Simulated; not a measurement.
# Pd6Sc2, PBE: a self-consistent calculation at fixed positions

Program: an electronic-structure code (development build), plane waves with its own PAW datasets. The cell matches entry 1523652 of the Crystallography Open Database, at 0.965 times its volume per atom.

## Input

Lengths are in Å, energies in eV and positions fractional. Keys for the starting density, mixing and convergence are left out.

```yaml
crystal:
  lattice:
    - [3.93454053, 3.93454053, 0.0]
    - [0.0, 3.93454053, 3.93454053]
    - [3.93454053, 0.0, 3.93454053]
  atoms:
    - { symbol: Pd, position: [0.0, 0.5, 0.0] }
    - { symbol: Pd, position: [0.5, 0.0, 0.5] }
    - { symbol: Pd, position: [0.0, 0.0, 0.5] }
    - { symbol: Pd, position: [0.5, 0.5, 0.0] }
    - { symbol: Pd, position: [0.0, 0.5, 0.5] }
    - { symbol: Pd, position: [0.5, 0.0, 0.0] }
    - { symbol: Sc, position: [0.0, 0.0, 0.0] }
    - { symbol: Sc, position: [0.5, 0.5, 0.5] }
kpoints:
  mp_grid: { grid: [4, 4, 4], shift: [0.0, 0.0, 0.0] }
magnetization:
  spin_polarized: false
scf:
  occupations: { method: fermi_dirac, width: 0.0281 }
hamiltonian:
  pseudopotentials: { kind: paw }
  xc: pbe
basis:
  ecutwfc: 420
```

## Result

- Free energy: -46115.4246 eV per cell, -5764.4281 eV per atom (its zero depends on the PAW datasets)
- Energy extrapolated to zero smearing: -46115.4197 eV per cell
- Valence electrons: 130
- k-points at the start of the run: 8
- Spin: not polarised

Electrons near each atom are the smooth valence density's integral over a sphere (radii in Å: Pd 1.40, Sc 1.40). The spheres may overlap, only waves up to 11 Å⁻¹ are summed, and the values aren't ionic charges.

| Atom | Electrons |
|---|---|
| Pd 1 | 17.45 |
| Pd 2 | 17.45 |
| Pd 3 | 17.45 |
| Pd 4 | 17.45 |
| Pd 5 | 17.45 |
| Pd 6 | 17.45 |
| Sc 7 | 9.76 |
| Sc 8 | 9.76 |

Long-wave Fourier components of the smooth valence density, as its integral over the cell times exp(-iG·r), in electrons:

| h k l | d, Å | Re | Im |
|---|---|---|---|
| 1 1 0 | 3.934 | -12.4 | 0.00 |
| 0 1 1 | 3.934 | -12.4 | 0.00 |
| 1 0 1 | 3.934 | -12.4 | 0.00 |
| 0 1 -1 | 2.782 | -10.1 | 0.00 |
| 1 0 -1 | 2.782 | -10.1 | 0.00 |
| 1 2 1 | 2.782 | -10.1 | 0.00 |
| 1 -1 0 | 2.782 | -10.1 | 0.00 |
| 2 1 1 | 2.782 | -10.1 | 0.00 |
| 1 1 2 | 2.782 | -10.1 | 0.00 |
| 0 2 0 | 2.272 | 62.2 | 0.00 |
| 2 0 0 | 2.272 | 62.2 | 0.00 |
| 0 0 2 | 2.272 | 62.2 | 0.00 |
| 2 2 2 | 2.272 | 62.2 | 0.00 |
| 2 2 0 | 1.967 | 51.1 | 0.00 |

This state isn't known to be the ground state.
